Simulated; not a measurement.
# Be2Li2P2, a composed functional: a self-consistent calculation at fixed positions

Program: an electronic-structure code (development build), plane waves with its own PAW datasets. The cell matches entry 9008325 of the Crystallography Open Database, at 0.988 times its volume per atom.

## Input

Lengths are in Å, energies in eV and positions fractional. Keys for the starting density, mixing and convergence are left out.

```yaml
crystal:
  lattice:
    - [3.602959, 0.0, 0.0]
    - [0.0, 3.602959, 0.0]
    - [0.0, 0.0, 6.008584]
  atoms:
    - { symbol: Be, position: [0.0, 0.0, 0.0] }
    - { symbol: Be, position: [0.5, 0.5, 0.0] }
    - { symbol: Li, position: [0.5, 0.0, 0.659] }
    - { symbol: Li, position: [0.0, 0.5, 0.341] }
    - { symbol: P, position: [0.5, 0.0, 0.219] }
    - { symbol: P, position: [0.0, 0.5, 0.781] }
kpoints:
  mp_grid: { grid: [5, 5, 3], shift: [0.0, 0.0, 0.0] }
magnetization:
  spin_polarized: false
scf:
  occupations: { method: fermi_dirac }
  lower_state_search: "off"
hamiltonian:
  pseudopotentials: { kind: paw }
  xc: { exchange: r2scan, correlation: pbe }
basis:
  ecutwfc: 500
```

## Result

- Free energy: -2119.8713 eV per cell, -353.3119 eV per atom (its zero depends on the PAW datasets)
- Energy extrapolated to zero smearing: -2119.8713 eV per cell
- Valence electrons: 20
- k-points at the start of the run: 12
- Spin: not polarised

Electrons near each atom are the smooth valence density's integral over a sphere (radii in Å: Be 1.31, Li 1.40, P 1.39). The spheres may overlap, only waves up to 11 Å⁻¹ are summed, and the values aren't ionic charges.

| Atom | Electrons |
|---|---|
| Be 1 | 2.22 |
| Be 2 | 2.22 |
| Li 3 | 2.76 |
| Li 4 | 2.76 |
| P 5 | 4.83 |
| P 6 | 4.83 |

Long-wave Fourier components of the smooth valence density, as its integral over the cell times exp(-iG·r), in electrons:

| h k l | d, Å | Re | Im |
|---|---|---|---|
| 0 0 1 | 6.009 | 1.71 | 0.00 |
| 0 1 1 | 3.090 | 0.00 | -0.78 |
| 0 1 -1 | 3.090 | 0.00 | 0.78 |
| 1 0 1 | 3.090 | 0.00 | 0.78 |
| 1 0 -1 | 3.090 | 0.00 | -0.78 |
| 0 0 2 | 3.004 | -3.85 | 0.00 |
| 1 1 0 | 2.548 | -5.08 | 0.00 |
| 1 -1 0 | 2.548 | -5.08 | 0.00 |
| 1 1 1 | 2.345 | 1.86 | 0.00 |
| 1 1 -1 | 2.345 | 1.86 | 0.00 |
| 1 -1 1 | 2.345 | 1.86 | 0.00 |
| 1 -1 -1 | 2.345 | 1.86 | 0.00 |
| 0 1 2 | 2.307 | 0.00 | -3.58 |
| 0 1 -2 | 2.307 | 0.00 | 3.58 |

This state isn't known to be the ground state.
